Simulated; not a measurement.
# NH3, a composed functional: a self-consistent calculation at fixed positions

Program: an electronic-structure code (development build), plane waves with its own PAW datasets. The system is an isolated atom, molecule or cluster in a periodic box.

## Input

Lengths are in Å, energies in eV and positions fractional. Keys for the starting density, mixing and convergence are left out.

```yaml
crystal:
  lattice:
    - [10.091366, 0.0, 0.0]
    - [0.0, 9.611086, 0.0]
    - [0.0, 0.0, 10.492214]
  atoms:
    - { symbol: "N", position: [0.49664271, 0.530621383, 0.485232121] }
    - { symbol: H, position: [0.463273032, 0.542608532, 0.581019903] }
    - { symbol: H, position: [0.435622756, 0.505573093, 0.418980097] }
    - { symbol: H, position: [0.564377244, 0.457391468, 0.484976404] }
kpoints:
  mp_grid: { grid: [1, 1, 1], shift: [0.0, 0.0, 0.0] }
magnetization:
  spin_polarized: false
scf:
  occupations: { method: cold, width: 0.0101 }
  lower_state_search: "off"
hamiltonian:
  pseudopotentials: { kind: paw }
  xc:
    exchange: { pbe: { weight: 1.0, kappa: 0.591, mu: 0.219 } }
    correlation: pbesol
basis:
  ecutwfc: 420
```

## Result

- Free energy: -432.4253 eV per cell, -108.1063 eV per atom (its zero depends on the PAW datasets)
- Energy extrapolated to zero smearing: -432.4253 eV per cell
- Valence electrons: 8
- k-points at the start of the run: 1
- Spin: not polarised

Electrons near each atom are the smooth valence density's integral over a sphere (radii in Å: N 1.02, H 0.66). The spheres may overlap, only waves up to 11 Å⁻¹ are summed, and the values aren't ionic charges.

| Atom | Electrons |
|---|---|
| N 1 | 5.49 |
| H 2 | 0.86 |
| H 3 | 1.07 |
| H 4 | 1.03 |

Long-wave Fourier components of the smooth valence density, as its integral over the cell times exp(-iG·r), in electrons:

| h k l | d, Å | Re | Im |
|---|---|---|---|
| 0 0 1 | 10.492 | -7.50 | -0.58 |
| 1 0 0 | 10.091 | -7.53 | -0.27 |
| 0 1 0 | 9.611 | -7.45 | 1.08 |
| 1 0 1 | 7.273 | 7.05 | 0.74 |
| 1 0 -1 | 7.273 | 7.10 | -0.33 |
| 0 1 1 | 7.087 | 7.02 | -0.46 |
| 0 1 -1 | 7.087 | 6.96 | -1.56 |
| 1 1 0 | 6.960 | 7.12 | -0.78 |
| 1 -1 0 | 6.960 | 6.93 | 1.30 |
| 1 1 1 | 5.800 | -6.69 | 0.27 |
| 1 1 -1 | 5.800 | -6.69 | 1.26 |
| 1 -1 1 | 5.800 | -6.45 | -1.69 |
| 1 -1 -1 | 5.800 | -6.56 | -0.66 |
| 0 0 2 | 5.246 | 6.21 | 1.03 |

This state isn't known to be the ground state.
